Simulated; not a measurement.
# Pb2Hg2F2, a composed functional: a self-consistent calculation at fixed positions

Program: an electronic-structure code (development build), plane waves with its own PAW datasets. The cell is a known structure type with other elements put in, at an estimated volume. It was generated, and needn't be a real material.

## Input

Lengths are in Å, energies in eV and positions fractional. Keys for the starting density, mixing and convergence are left out.

```yaml
crystal:
  lattice:
    - [3.975754, 0.0, 0.0]
    - [0.0, 3.975754, 0.0]
    - [0.0, 0.0, 8.256628]
  atoms:
    - { symbol: Pb, position: [0.25, 0.25, 0.16392] }
    - { symbol: Pb, position: [0.75, 0.75, 0.83608] }
    - { symbol: Hg, position: [0.25, 0.25, 0.66297] }
    - { symbol: Hg, position: [0.75, 0.75, 0.33703] }
    - { symbol: F, position: [0.75, 0.25, 0.0] }
    - { symbol: F, position: [0.25, 0.75, 0.0] }
kpoints:
  mp_grid: { grid: [5, 5, 2], shift: [0.5, 0.5, 0.0] }
magnetization:
  spin_polarized: false
scf:
  occupations: { method: methfessel_paxton, width: 0.0908 }
  lower_state_search: "off"
hamiltonian:
  pseudopotentials: { kind: paw }
  xc: { exchange: { rpw86: 0.66, pbe: 0.34 }, correlation: pbe }
basis:
  ecutwfc: 420
```

## Result

- Free energy: -53283.1310 eV per cell, -8880.5218 eV per atom (its zero depends on the PAW datasets)
- Energy extrapolated to zero smearing: -53283.1307 eV per cell
- Valence electrons: 82
- k-points at the start of the run: 12
- Spin: not polarised

Electrons near each atom are the smooth valence density's integral over a sphere (radii in Å: Pb 1.40, Hg 1.40, F 0.96). The spheres may overlap, only waves up to 11 Å⁻¹ are summed, and the values aren't ionic charges.

| Atom | Electrons |
|---|---|
| Pb 1 | 11.92 |
| Pb 2 | 11.92 |
| Hg 3 | 18.54 |
| Hg 4 | 18.54 |
| F 5 | 6.73 |
| F 6 | 6.73 |

Long-wave Fourier components of the smooth valence density, as its integral over the cell times exp(-iG·r), in electrons:

| h k l | d, Å | Re | Im |
|---|---|---|---|
| 0 0 1 | 8.257 | 7.08 | 0.00 |
| 0 0 2 | 4.128 | -11.1 | 0.00 |
| 0 1 1 | 3.582 | 9.33 | 0.00 |
| 0 1 -1 | 3.582 | -9.33 | 0.00 |
| 1 0 1 | 3.582 | 9.33 | 0.00 |
| 1 0 -1 | 3.582 | -9.33 | 0.00 |
| 0 1 2 | 2.864 | -33.8 | 0.00 |
| 0 1 -2 | 2.864 | 33.8 | 0.00 |
| 1 0 2 | 2.864 | -33.8 | 0.00 |
| 1 0 -2 | 2.864 | 33.8 | 0.00 |
| 1 1 0 | 2.811 | -26.8 | 0.00 |
| 1 -1 0 | 2.811 | 26.8 | 0.00 |
| 0 0 3 | 2.752 | 19.9 | 0.00 |
| 1 1 1 | 2.661 | 15.1 | 0.00 |

This state isn't known to be the ground state.
